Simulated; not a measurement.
# Zn2Mn4O8, r2SCAN: a self-consistent calculation at fixed positions

Program: an electronic-structure code (development build), plane waves with its own PAW datasets. The cell is strained, with displaced atoms. It was generated, and needn't be a real material.

## Input

Lengths are in Å, energies in eV and positions fractional. Keys for the starting density, mixing and convergence are left out.

```yaml
crystal:
  lattice:
    - [-0.006702, 6.075357, -0.133726]
    - [5.714234, -0.006702, 0.0239]
    - [2.834476, 3.142252, -4.733163]
  atoms:
    - { symbol: Zn, position: [0.972103, 0.028389, 0.960769] }
    - { symbol: Zn, position: [0.762074, 0.239661, 0.462406] }
    - { symbol: Mn, position: [0.913311, 0.629129, 0.748091] }
    - { symbol: Mn, position: [0.39404, 0.631496, 0.246887] }
    - { symbol: Mn, position: [0.326257, 0.621251, 0.790519] }
    - { symbol: Mn, position: [0.42798, 0.126561, 0.231803] }
    - { symbol: O, position: [0.600381, 0.397285, 0.251176] }
    - { symbol: O, position: [0.139737, 0.440418, 0.728108] }
    - { symbol: O, position: [0.173464, 0.368173, 0.248575] }
    - { symbol: O, position: [0.145541, 0.914273, 0.701529] }
    - { symbol: O, position: [0.105843, 0.862639, 0.290165] }
    - { symbol: O, position: [0.611915, 0.391627, 0.782219] }
    - { symbol: O, position: [0.605465, 0.831045, 0.308061] }
    - { symbol: O, position: [0.607516, 0.839615, 0.811163] }
kpoints:
  mp_grid: { grid: [4, 4, 4], shift: [0.5, 0.5, 0.0] }
magnetization:
  spin_polarized: false
scf:
  occupations: { method: fermi_dirac }
  lower_state_search: "off"
hamiltonian:
  pseudopotentials: { kind: paw }
  xc: r2scan
basis:
  ecutwfc: 500
```

## Result

- Free energy: -26809.7185 eV per cell, -1914.9799 eV per atom (its zero depends on the PAW datasets)
- Energy extrapolated to zero smearing: -26809.4181 eV per cell
- Valence electrons: 132
- k-points at the start of the run: 32
- Spin: not polarised

Electrons near each atom are the smooth valence density's integral over a sphere (radii in Å: Zn 1.40, Mn 1.40, O 0.95). The spheres may overlap, only waves up to 11 Å⁻¹ are summed, and the values aren't ionic charges.

| Atom | Electrons |
|---|---|
| Zn 1 | 11.58 |
| Zn 2 | 11.20 |
| Mn 3 | 15.12 |
| Mn 4 | 14.99 |
| Mn 5 | 14.72 |
| Mn 6 | 14.66 |
| O 7 | 5.73 |
| O 8 | 5.83 |
| O 9 | 5.64 |
| O 10 | 5.71 |
| O 11 | 5.51 |
| O 12 | 5.55 |
| O 13 | 5.67 |
| O 14 | 5.61 |

Long-wave Fourier components of the smooth valence density, as the integral over the cell of the density times exp(-iG·r), in electrons:

| h k l | d, Å | Re | Im |
|---|---|---|---|
| 1 0 1 | 5.200 | -4.95 | 20.9 |
| 1 0 0 | 4.990 | -9.19 | -9.40 |
| 0 1 0 | 4.894 | -10.5 | 9.93 |
| 0 1 1 | 4.858 | -14.2 | -8.35 |
| 0 0 1 | 4.675 | 2.13 | -0.50 |
| 1 -1 0 | 4.165 | -4.42 | 4.69 |
| 1 1 1 | 4.157 | -2.67 | 0.48 |
| 1 -1 1 | 3.168 | 15.6 | 2.62 |
| 1 1 2 | 3.145 | 14.9 | 3.87 |
| 1 1 0 | 3.069 | 18.0 | 7.19 |
| 1 -1 -1 | 3.054 | 14.2 | 6.58 |
| 2 0 1 | 3.035 | 16.3 | -0.30 |
| 0 2 1 | 2.857 | 16.7 | 3.87 |
| 1 0 2 | 2.825 | 13.7 | 21.9 |

This state isn't known to be the ground state. Spin polarisation was switched off, and a magnetic state may lie much lower.
